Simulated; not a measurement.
# WI6Pd2, PBE: a self-consistent calculation at fixed positions

Program: an electronic-structure code (development build), plane waves with its own PAW datasets. The cell is a known structure type with other elements put in, then strained and with its atoms displaced. It was generated, and needn't be a real material.

## Input

Lengths are in Å, energies in eV and positions fractional. Keys for the starting density, mixing and convergence are left out.

```yaml
crystal:
  lattice:
    - [0.01443, 5.429789, 5.385861]
    - [5.350477, 3.5e-05, 5.400256]
    - [5.376921, 5.470628, -0.026408]
  atoms:
    - { symbol: W, position: [0.026555, 0.996912, 0.977638] }
    - { symbol: I, position: [0.780525, 0.242011, 0.208235] }
    - { symbol: I, position: [0.260296, 0.750761, 0.278302] }
    - { symbol: I, position: [0.231779, 0.75475, 0.797199] }
    - { symbol: I, position: [0.729089, 0.219033, 0.767125] }
    - { symbol: I, position: [0.263573, 0.239215, 0.741805] }
    - { symbol: I, position: [0.782901, 0.730081, 0.252164] }
    - { symbol: Pd, position: [0.245679, 0.280587, 0.218739] }
    - { symbol: Pd, position: [0.71949, 0.772892, 0.7744] }
kpoints:
  mp_grid: { grid: [3, 3, 3], shift: [0.0, 0.0, 0.5] }
magnetization:
  spin_polarized: false
scf:
  occupations: { method: fermi_dirac }
  lower_state_search: "off"
hamiltonian:
  pseudopotentials: { kind: paw }
  xc: pbe
basis:
  ecutwfc: 420
```

## Result

- Free energy: -69402.4183 eV per cell, -7711.3798 eV per atom (its zero depends on the PAW datasets)
- Energy extrapolated to zero smearing: -69402.2661 eV per cell
- Valence electrons: 152
- k-points at the start of the run: 14
- Spin: not polarised

Electrons near each atom are the smooth valence density's integral over a sphere (radii in Å: W 1.40, I 1.40, Pd 1.40). The spheres may overlap, only waves up to 11 Å⁻¹ are summed, and the values aren't ionic charges.

| Atom | Electrons |
|---|---|
| W 1 | 12.65 |
| I 2 | 15.14 |
| I 3 | 15.04 |
| I 4 | 15.32 |
| I 5 | 15.06 |
| I 6 | 15.11 |
| I 7 | 15.08 |
| Pd 8 | 16.83 |
| Pd 9 | 16.83 |

Long-wave Fourier components of the smooth valence density, as its integral over the cell times exp(-iG·r), in electrons:

| h k l | d, Å | Re | Im |
|---|---|---|---|
| 0 0 1 | 6.276 | 23.5 | 1.60 |
| 1 1 1 | 6.235 | 9.54 | -0.25 |
| 0 1 0 | 6.235 | 14.3 | 0.56 |
| 1 0 0 | 6.213 | 12.4 | -2.67 |
| 1 0 1 | 5.450 | 8.40 | -6.43 |
| 1 1 0 | 5.406 | 7.39 | 4.32 |
| 0 1 1 | 5.356 | 9.86 | 8.36 |
| 0 1 -1 | 3.853 | 11.2 | -13.2 |
| 1 1 2 | 3.835 | 14.8 | 5.59 |
| 2 1 1 | 3.824 | 13.7 | 2.16 |
| 1 0 -1 | 3.809 | 12.9 | 8.13 |
| 1 -1 0 | 3.806 | 10.7 | 2.68 |
| 1 2 1 | 3.801 | 10.8 | -4.40 |
| 1 0 2 | 3.293 | 10.9 | -1.27 |

This state isn't known to be the ground state.
